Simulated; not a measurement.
# O6NdNbBa2, r2SCAN: a self-consistent calculation at fixed positions

Program: an electronic-structure code (development build), plane waves with its own PAW datasets. The cell is a slab in vacuum. It was generated, and needn't be a real material.

## Input

Lengths are in Å, energies in eV and positions fractional. Keys for the starting density, mixing and convergence are left out.

```yaml
crystal:
  lattice:
    - [5.93694, 0.0, 0.0]
    - [-2.934931, -5.001813, 0.0]
    - [0.0, 0.0, 21.06021302]
  atoms:
    - { symbol: O, position: [0.404193, 0.996337, 0.5420341] }
    - { symbol: O, position: [0.997671, 0.516097, 0.53141898] }
    - { symbol: O, position: [0.850181, 0.736744, 0.40360466] }
    - { symbol: O, position: [0.231147, 0.18132, 0.40767928] }
    - { symbol: Nd, position: [0.626625, 0.342025, 0.47329444] }
    - { symbol: O, position: [0.473993, 0.551361, 0.54652984] }
    - { symbol: O, position: [0.77829, 0.142333, 0.4081866] }
    - { symbol: Nb, position: [0.274972, 0.678485, 0.59639535] }
    - { symbol: Ba, position: [0.295708, 0.721661, 0.40837017] }
    - { symbol: Ba, position: [0.963417, 0.982112, 0.52875528] }
kpoints:
  mp_grid: { grid: [4, 4, 1], shift: [0.5, 0.0, 0.0] }
magnetization:
  spin_polarized: false
scf:
  occupations: { method: fermi_dirac }
  lower_state_search: standard
hamiltonian:
  pseudopotentials: { kind: paw }
  xc: r2scan
efield:
  axis: 3
  dipole_correction: true
basis:
  ecutwfc: 500
```

## Result

- Free energy: -27249.6769 eV per cell, -2724.9677 eV per atom (its zero depends on the PAW datasets)
- Energy extrapolated to zero smearing: -27249.4349 eV per cell
- Valence electrons: 83
- k-points at the start of the run: 8
- Spin: not polarised

Electrons near each atom are the smooth valence density's integral over a sphere (radii in Å: O 0.95, Nd 1.40, Nb 1.40, Ba 1.40). The spheres may overlap, only waves up to 11 Å⁻¹ are summed, and the values aren't ionic charges.

| Atom | Electrons |
|---|---|
| O 1 | 5.71 |
| O 2 | 5.70 |
| O 3 | 5.42 |
| O 4 | 5.42 |
| Nd 5 | 11.63 |
| O 6 | 5.66 |
| O 7 | 5.48 |
| Nb 8 | 11.51 |
| Ba 9 | 7.33 |
| Ba 10 | 7.38 |

Long-wave Fourier components of the smooth valence density, as its integral over the cell times exp(-iG·r), in electrons:

| h k l | d, Å | Re | Im |
|---|---|---|---|
| 0 0 1 | 21.060 | -74.0 | -4.17 |
| 0 0 2 | 10.530 | 50.8 | 6.11 |
| 0 0 3 | 7.020 | -22.4 | -4.23 |
| 0 0 4 | 5.265 | -1.64 | -1.46 |
| 1 0 0 | 5.120 | -3.77 | -6.54 |
| 1 -1 0 | 5.090 | -8.96 | -3.13 |
| 0 1 0 | 5.002 | -4.46 | 5.73 |
| 1 0 1 | 4.976 | 10.6 | 2.44 |
| 1 0 -1 | 4.976 | -3.05 | 6.64 |
| 1 -1 1 | 4.948 | 3.66 | -0.20 |
| 1 -1 -1 | 4.948 | 11.5 | 8.43 |
| 0 1 1 | 4.866 | -1.60 | -7.59 |
| 0 1 -1 | 4.866 | 10.1 | 0.22 |
| 1 0 2 | 4.605 | -15.1 | 3.64 |

This state isn't known to be the ground state.
